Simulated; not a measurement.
# HgCu2I4, r2SCAN: a self-consistent calculation at fixed positions

Program: an electronic-structure code (development build), plane waves with its own PAW datasets. The cell is a slab in vacuum. It was generated, and needn't be a real material.

## Input

Lengths are in Å, energies in eV and positions fractional. Keys for the starting density, mixing and convergence are left out.

```yaml
crystal:
  lattice:
    - [5.975619, 0.0, 0.0]
    - [-0.005408, 8.499379, 0.0]
    - [0.0, 0.0, 19.52079532]
  atoms:
    - { symbol: Hg, position: [0.980186, 0.629119, 0.54828653] }
    - { symbol: Cu, position: [0.028063, 0.126513, 0.55452927] }
    - { symbol: Cu, position: [0.497703, 0.365523, 0.43969356] }
    - { symbol: I, position: [0.217761, 0.879324, 0.56456692] }
    - { symbol: I, position: [0.235689, 0.395558, 0.54151078] }
    - { symbol: I, position: [0.697894, 0.124764, 0.43543308] }
    - { symbol: I, position: [0.750102, 0.626424, 0.44106546] }
kpoints:
  mp_grid: { grid: [3, 2, 1], shift: [0.5, 0.5, 0.0] }
magnetization:
  spin_polarized: false
scf:
  occupations: { method: gaussian, width: 0.2184 }
  lower_state_search: "off"
hamiltonian:
  pseudopotentials: { kind: paw }
  xc: r2scan
efield:
  axis: 3
  dipole_correction: true
basis:
  ecutwfc: 500
```

## Result

- Free energy: -57201.2450 eV per cell, -8171.6064 eV per atom (its zero depends on the PAW datasets)
- Energy extrapolated to zero smearing: -57201.2450 eV per cell
- Valence electrons: 126
- k-points at the start of the run: 3
- Spin: not polarised

Electrons near each atom are the smooth valence density's integral over a sphere (radii in Å: Hg 1.40, Cu 1.40, I 1.40). The spheres may overlap, only waves up to 11 Å⁻¹ are summed, and the values aren't ionic charges.

| Atom | Electrons |
|---|---|
| Hg 1 | 18.84 |
| Cu 2 | 18.32 |
| Cu 3 | 18.48 |
| I 4 | 15.19 |
| I 5 | 15.25 |
| I 6 | 15.12 |
| I 7 | 15.18 |

Long-wave Fourier components of the smooth valence density, as the integral over the cell of the density times exp(-iG·r), in electrons:

| h k l | d, Å | Re | Im |
|---|---|---|---|
| 0 0 1 | 19.521 | -117 | 3.43 |
| 0 0 2 | 9.760 | 91.1 | -6.84 |
| 0 1 0 | 8.499 | -12.9 | -11.9 |
| 0 1 1 | 7.793 | 5.95 | 16.9 |
| 0 1 -1 | 7.793 | 19.5 | 5.40 |
| 0 0 3 | 6.507 | -55.3 | 10.1 |
| 0 1 2 | 6.410 | -0.30 | -19.4 |
| 0 1 -2 | 6.410 | -24.0 | 1.15 |
| 1 0 0 | 5.976 | 16.5 | -1.50 |
| 1 0 1 | 5.714 | 4.44 | 22.4 |
| 1 0 -1 | 5.714 | -36.2 | -18.7 |
| 0 1 3 | 5.167 | -3.16 | 18.7 |
| 0 1 -3 | 5.167 | 25.0 | -6.64 |
| 1 0 2 | 5.096 | -22.3 | -40.3 |

This state isn't known to be the ground state.
